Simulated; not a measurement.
# O3Ta3N3Te, PBE: a self-consistent calculation at fixed positions

Program: an electronic-structure code (development build), plane waves with its own PAW datasets. The cell is a crystal's, with a point defect. It was generated, and needn't be a real material.

## Input

Lengths are in Å, energies in eV and positions fractional. Keys for the starting density, mixing and convergence are left out.

```yaml
crystal:
  lattice:
    - [7.922705, -0.162517, -0.01821]
    - [-4.102096, 6.826906, 0.106042]
    - [-0.010064, 0.061862, 4.599329]
  atoms:
    - { symbol: O, position: [0.017581, 0.015654, 0.517516] }
    - { symbol: Ta, position: [0.99319, 0.993855, 0.03131] }
    - { symbol: O, position: [0.327143, 0.667318, 0.505153] }
    - { symbol: O, position: [0.661623, 0.332762, 0.491114] }
    - { symbol: Ta, position: [0.333099, 0.67487, 0.993836] }
    - { symbol: Ta, position: [0.668562, 0.338938, 0.994472] }
    - { symbol: "N", position: [0.494922, 0.981506, 0.004819] }
    - { symbol: "N", position: [0.508258, 0.501993, 0.991087] }
    - { symbol: "N", position: [0.99198, 0.497626, 0.983215] }
    - { symbol: Te, position: [0.655625, 0.6569, 0.561755] }
kpoints:
  mp_grid: { grid: [3, 3, 4], shift: [0.5, 0.0, 0.5] }
magnetization:
  spin_polarized: false
scf:
  occupations: { method: fermi_dirac }
  lower_state_search: "off"
hamiltonian:
  pseudopotentials: { kind: paw }
  xc: pbe
basis:
  ecutwfc: 420
```

## Result

- Free energy: -39619.9499 eV per cell, -3961.9950 eV per atom (its zero depends on the PAW datasets)
- Energy extrapolated to zero smearing: -39619.8001 eV per cell
- Valence electrons: 88
- k-points at the start of the run: 18
- Spin: not polarised

Electrons near each atom are the smooth valence density's integral over a sphere (radii in Å: O 0.95, Ta 1.40, N 1.02, Te 1.40). The spheres may overlap, only waves up to 11 Å⁻¹ are summed, and the values aren't ionic charges.

| Atom | Electrons |
|---|---|
| O 1 | 5.45 |
| Ta 2 | 10.50 |
| O 3 | 5.46 |
| O 4 | 5.46 |
| Ta 5 | 10.73 |
| Ta 6 | 10.65 |
| N 7 | 4.54 |
| N 8 | 4.61 |
| N 9 | 4.52 |
| Te 10 | 13.77 |

Long-wave Fourier components of the smooth valence density, as its integral over the cell times exp(-iG·r), in electrons:

| h k l | d, Å | Re | Im |
|---|---|---|---|
| 1 -1 0 | 6.953 | 8.80 | -0.50 |
| 0 1 0 | 6.739 | -12.2 | 12.5 |
| 1 0 0 | 6.707 | -12.3 | 11.6 |
| 0 0 1 | 4.598 | 12.5 | 4.57 |
| 1 -2 0 | 3.979 | 29.8 | -6.56 |
| 2 -1 0 | 3.959 | 29.4 | 10.2 |
| 1 -1 -1 | 3.866 | -14.0 | -2.94 |
| 0 1 1 | 3.848 | -2.19 | -11.1 |
| 1 1 0 | 3.840 | 30.4 | -12.2 |
| 1 0 1 | 3.812 | -1.31 | -10.2 |
| 1 -1 1 | 3.805 | -14.6 | 2.74 |
| 1 0 -1 | 3.774 | 4.55 | -3.64 |
| 0 1 -1 | 3.750 | 5.34 | -2.40 |
| 2 -2 0 | 3.477 | 22.3 | -1.48 |

This state isn't known to be the ground state.
